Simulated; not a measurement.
# CuZn, PBE: a self-consistent calculation at fixed positions

Program: an electronic-structure code (development build), plane waves with its own PAW datasets. The cell is strained, with displaced atoms. It was generated, and needn't be a real material.

## Input

Lengths are in Å, energies in eV and positions fractional. Keys for the starting density, mixing and convergence are left out.

```yaml
crystal:
  lattice:
    - [2.946747, -0.022704, 0.018334]
    - [-0.022704, 2.995539, -0.006102]
    - [0.018334, -0.006102, 2.902322]
  atoms:
    - { symbol: Cu, position: [0.984832, 0.035991, 0.006649] }
    - { symbol: Zn, position: [0.5022, 0.489307, 0.487032] }
kpoints:
  mp_grid: { grid: [6, 6, 6], shift: [0.0, 0.0, 0.5] }
magnetization:
  spin_polarized: false
scf:
  occupations: { method: fermi_dirac }
  lower_state_search: "off"
hamiltonian:
  pseudopotentials: { kind: paw }
  xc: pbe
basis:
  ecutwfc: 420
```

## Result

- Free energy: -9944.3158 eV per cell, -4972.1579 eV per atom (its zero depends on the PAW datasets)
- Energy extrapolated to zero smearing: -9944.3062 eV per cell
- Valence electrons: 31
- k-points at the start of the run: 108
- Spin: not polarised

Electrons near each atom are the smooth valence density's integral over a sphere (radii in Å: Cu 1.40, Zn 1.40). The spheres may overlap, only waves up to 11 Å⁻¹ are summed, and the values aren't ionic charges.

| Atom | Electrons |
|---|---|
| Cu 1 | 18.76 |
| Zn 2 | 11.58 |

Long-wave Fourier components of the smooth valence density, as its integral over the cell times exp(-iG·r), in electrons:

| h k l | d, Å | Re | Im |
|---|---|---|---|
| 0 1 0 | 2.995 | 5.78 | -3.85 |
| 1 0 0 | 2.946 | 6.03 | 1.50 |
| 0 0 1 | 2.902 | 6.08 | -1.28 |
| 1 -1 0 | 2.117 | 17.9 | 3.20 |
| 0 1 -1 | 2.088 | 18.1 | -2.24 |
| 1 1 0 | 2.085 | 18.2 | -1.18 |
| 1 0 1 | 2.081 | 18.2 | 1.07 |
| 0 1 1 | 2.080 | 17.7 | -2.12 |
| 1 0 -1 | 2.055 | 17.9 | 0.97 |
| 1 -1 1 | 1.720 | 4.00 | 2.75 |
| 1 -1 -1 | 1.701 | 3.77 | 4.39 |
| 1 1 1 | 1.698 | 4.24 | -2.43 |
| 1 1 -1 | 1.688 | 4.27 | -0.71 |
| 0 2 0 | 1.498 | 12.5 | -3.11 |

This state isn't known to be the ground state.
